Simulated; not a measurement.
# OCH4, a composed functional: a self-consistent calculation at fixed positions

Program: an electronic-structure code (development build), plane waves with its own PAW datasets. The system is an isolated atom, molecule or cluster in a periodic box.

## Input

Lengths are in Å, energies in eV and positions fractional. Keys for the starting density, mixing and convergence are left out.

```yaml
crystal:
  lattice:
    - [8.95779, 0.0, 0.0]
    - [0.0, 9.964251, 0.0]
    - [0.0, 0.0, 9.155208]
  atoms:
    - { symbol: O, position: [0.404473159, 0.445985916, 0.395751349] }
    - { symbol: C, position: [0.479479369, 0.539083694, 0.489841104] }
    - { symbol: H, position: [0.46810356, 0.363618482, 0.400286024] }
    - { symbol: H, position: [0.449565176, 0.520108091, 0.604248651] }
    - { symbol: H, position: [0.440520825, 0.636381518, 0.465393624] }
    - { symbol: H, position: [0.595526841, 0.529445443, 0.479209891] }
kpoints:
  mp_grid: { grid: [1, 1, 1], shift: [0, 0, 0] }
magnetization:
  spin_polarized: false
scf:
  occupations: { method: fermi_dirac }
hamiltonian:
  pseudopotentials: { kind: paw }
  xc: { exchange: pbe, correlation: pbe, exx: { coeff: 0.324 } }
basis:
  ecutwfc: 420
```

## Result

- Free energy: -881.9582 eV per cell, -146.9930 eV per atom (its zero depends on the PAW datasets)
- Valence electrons: 14
- k-points at the start of the run: 1
- Spin: not polarised

Electrons near each atom are the smooth valence density's integral over a sphere (radii in Å: O 0.95, C 1.06, H 0.66). The spheres may overlap, only waves up to 11 Å⁻¹ are summed, and the values aren't ionic charges.

| Atom | Electrons |
|---|---|
| O 1 | 5.94 |
| C 2 | 4.82 |
| H 3 | 0.98 |
| H 4 | 0.89 |
| H 5 | 0.93 |
| H 6 | 0.95 |

Long-wave Fourier components of the smooth valence density, as its integral over the cell times exp(-iG·r), in electrons:

| h k l | d, Å | Re | Im |
|---|---|---|---|
| 0 1 0 | 9.964 | -12.4 | -0.70 |
| 0 0 1 | 9.155 | -11.7 | -4.15 |
| 1 0 0 | 8.958 | -11.9 | -4.21 |
| 0 1 1 | 6.742 | 9.00 | 3.83 |
| 0 1 -1 | 6.742 | 11.7 | -3.40 |
| 1 1 0 | 6.662 | 9.59 | 4.10 |
| 1 -1 0 | 6.662 | 11.5 | 3.31 |
| 1 0 1 | 6.403 | 8.02 | 6.56 |
| 1 0 -1 | 6.403 | 12.0 | -0.08 |
| 1 1 1 | 5.387 | -5.29 | -5.00 |
| 1 1 -1 | 5.387 | -11.1 | -0.69 |
| 1 -1 1 | 5.387 | -8.91 | -6.40 |
| 1 -1 -1 | 5.387 | -10.3 | 0.76 |
| 0 2 0 | 4.982 | 8.63 | 1.31 |

This state isn't known to be the ground state.
